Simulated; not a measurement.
# Cu2O2, a composed functional: a self-consistent calculation at fixed positions

Program: an electronic-structure code (development build), plane waves with its own PAW datasets. The cell is a known structure type with other elements put in, then strained and with its atoms displaced. It was generated, and needn't be a real material.

## Input

Lengths are in Å, energies in eV and positions fractional. Keys for the starting density, mixing and convergence are left out.

```yaml
crystal:
  lattice:
    - [-0.008793, 2.897962, -0.04848]
    - [2.761578, -1.457411, 0.0601]
    - [1.408484, 0.09141, -5.746641]
  atoms:
    - { symbol: Cu, position: [0.522937, 0.019768, 0.503251] }
    - { symbol: Cu, position: [0.041346, 0.00972, 0.968271] }
    - { symbol: O, position: [0.411908, 0.78353, 0.848855] }
    - { symbol: O, position: [0.518133, 0.126501, 0.162989] }
kpoints:
  mp_grid: { grid: [7, 7, 3], shift: [0.0, 0.5, 0.5] }
magnetization:
  spin_polarized: false
scf:
  occupations: { method: fermi_dirac }
  lower_state_search: "off"
hamiltonian:
  pseudopotentials: { kind: paw }
  xc: { exchange: rpbe, correlation: pbe }
basis:
  ecutwfc: 420
```

## Result

- Free energy: -14394.8362 eV per cell, -3598.7090 eV per atom (its zero depends on the PAW datasets)
- Energy extrapolated to zero smearing: -14394.8049 eV per cell
- Valence electrons: 50
- k-points at the start of the run: 74
- Spin: not polarised

Electrons near each atom are the smooth valence density's integral over a sphere (radii in Å: Cu 1.40, O 0.95). The spheres may overlap, only waves up to 11 Å⁻¹ are summed, and the values aren't ionic charges.

| Atom | Electrons |
|---|---|
| Cu 1 | 18.42 |
| Cu 2 | 20.03 |
| O 3 | 5.75 |
| O 4 | 5.63 |

Long-wave Fourier components of the smooth valence density, as its integral over the cell times exp(-iG·r), in electrons:

| h k l | d, Å | Re | Im |
|---|---|---|---|
| 0 0 1 | 5.762 | 5.73 | 3.52 |
| 0 0 2 | 2.881 | 23.9 | 5.12 |
| 0 1 0 | 2.686 | 30.9 | -1.41 |
| 0 1 1 | 2.677 | -3.85 | 2.94 |
| 1 -1 0 | 2.564 | -6.11 | -1.99 |
| 1 0 0 | 2.535 | -7.58 | -3.13 |
| 1 0 1 | 2.446 | 24.0 | -3.24 |
| 1 -1 -1 | 2.414 | 26.1 | -5.02 |
| 1 -1 1 | 2.278 | 18.2 | 0.17 |
| 0 1 -1 | 2.248 | 5.97 | 0.24 |
| 0 1 2 | 2.232 | 17.1 | 0.63 |
| 1 0 -1 | 2.213 | 17.9 | -8.27 |
| 1 0 2 | 2.046 | 4.17 | 4.37 |
| 1 -1 -2 | 1.995 | 3.43 | -6.59 |

This state isn't known to be the ground state.
